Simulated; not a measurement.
# As2Ag6Se6, r2SCAN: a self-consistent calculation at fixed positions

Program: an electronic-structure code (development build), plane waves with its own PAW datasets. The cell is a slab in vacuum. It was generated, and needn't be a real material.

## Input

Lengths are in Å, energies in eV and positions fractional. Keys for the starting density, mixing and convergence are left out.

```yaml
crystal:
  lattice:
    - [7.158674, 0.0, 0.0]
    - [-1.709338, -6.908045, 0.0]
    - [0.0, 0.0, 22.62752988]
  atoms:
    - { symbol: As, position: [0.940954, 0.936017, 0.39688075] }
    - { symbol: As, position: [0.29486, 0.295984, 0.54138935] }
    - { symbol: Ag, position: [0.338448, 0.789426, 0.47796794] }
    - { symbol: Ag, position: [0.730852, 0.087856, 0.53287402] }
    - { symbol: Ag, position: [0.265326, 0.469382, 0.3756486] }
    - { symbol: Ag, position: [0.119187, 0.666424, 0.6243514] }
    - { symbol: Ag, position: [0.745864, 0.386899, 0.38768156] }
    - { symbol: Ag, position: [0.788586, 0.596272, 0.5153346] }
    - { symbol: Se, position: [0.463816, 0.159342, 0.47125892] }
    - { symbol: Se, position: [0.029887, 0.019322, 0.56719549] }
    - { symbol: Se, position: [0.123339, 0.447499, 0.46976978] }
    - { symbol: Se, position: [0.487768, 0.791226, 0.61247785] }
    - { symbol: Se, position: [0.683734, 0.702063, 0.42056756] }
    - { symbol: Se, position: [0.781651, 0.457779, 0.62047036] }
kpoints:
  mp_grid: { grid: [3, 3, 1], shift: [0.5, 0.0, 0.0] }
magnetization:
  spin_polarized: false
scf:
  occupations: { method: fermi_dirac, width: 0.0909 }
  lower_state_search: "off"
hamiltonian:
  pseudopotentials: { kind: paw }
  xc: r2scan
efield:
  axis: 3
  dipole_correction: true
basis:
  ecutwfc: 500
```

## Result

- Free energy: -88215.9976 eV per cell, -6301.1427 eV per atom (its zero depends on the PAW datasets)
- Energy extrapolated to zero smearing: -88215.8516 eV per cell
- Valence electrons: 240
- k-points at the start of the run: 5
- Spin: not polarised

Electrons near each atom are the smooth valence density's integral over a sphere (radii in Å: As 1.40, Ag 1.40, Se 1.40). The spheres may overlap, only waves up to 11 Å⁻¹ are summed, and the values aren't ionic charges.

| Atom | Electrons |
|---|---|
| As 1 | 13.85 |
| As 2 | 13.96 |
| Ag 3 | 17.98 |
| Ag 4 | 18.04 |
| Ag 5 | 17.97 |
| Ag 6 | 17.97 |
| Ag 7 | 17.90 |
| Ag 8 | 18.03 |
| Se 9 | 15.14 |
| Se 10 | 14.99 |
| Se 11 | 15.16 |
| Se 12 | 14.73 |
| Se 13 | 15.23 |
| Se 14 | 14.83 |

Long-wave Fourier components of the smooth valence density, as the integral over the cell of the density times exp(-iG·r), in electrons:

| h k l | d, Å | Re | Im |
|---|---|---|---|
| 0 0 1 | 22.628 | -206 | 0.10 |
| 0 0 2 | 11.314 | 123 | 0.82 |
| 0 0 3 | 7.543 | -31.9 | -2.45 |
| 1 0 0 | 6.949 | 5.44 | 10.0 |
| 0 1 0 | 6.908 | -31.5 | 15.9 |
| 1 0 1 | 6.643 | 0.20 | -3.79 |
| 1 0 -1 | 6.643 | -4.59 | -13.2 |
| 0 1 1 | 6.607 | 8.58 | -2.12 |
| 0 1 -1 | 6.607 | 33.7 | -19.5 |
| 1 0 2 | 5.921 | -9.32 | -4.30 |
| 1 0 -2 | 5.921 | -1.98 | 12.1 |
| 0 1 2 | 5.896 | 17.1 | -16.7 |
| 0 1 -2 | 5.896 | -11.5 | 13.7 |
| 0 0 4 | 5.657 | -27.1 | 3.16 |

This state isn't known to be the ground state.
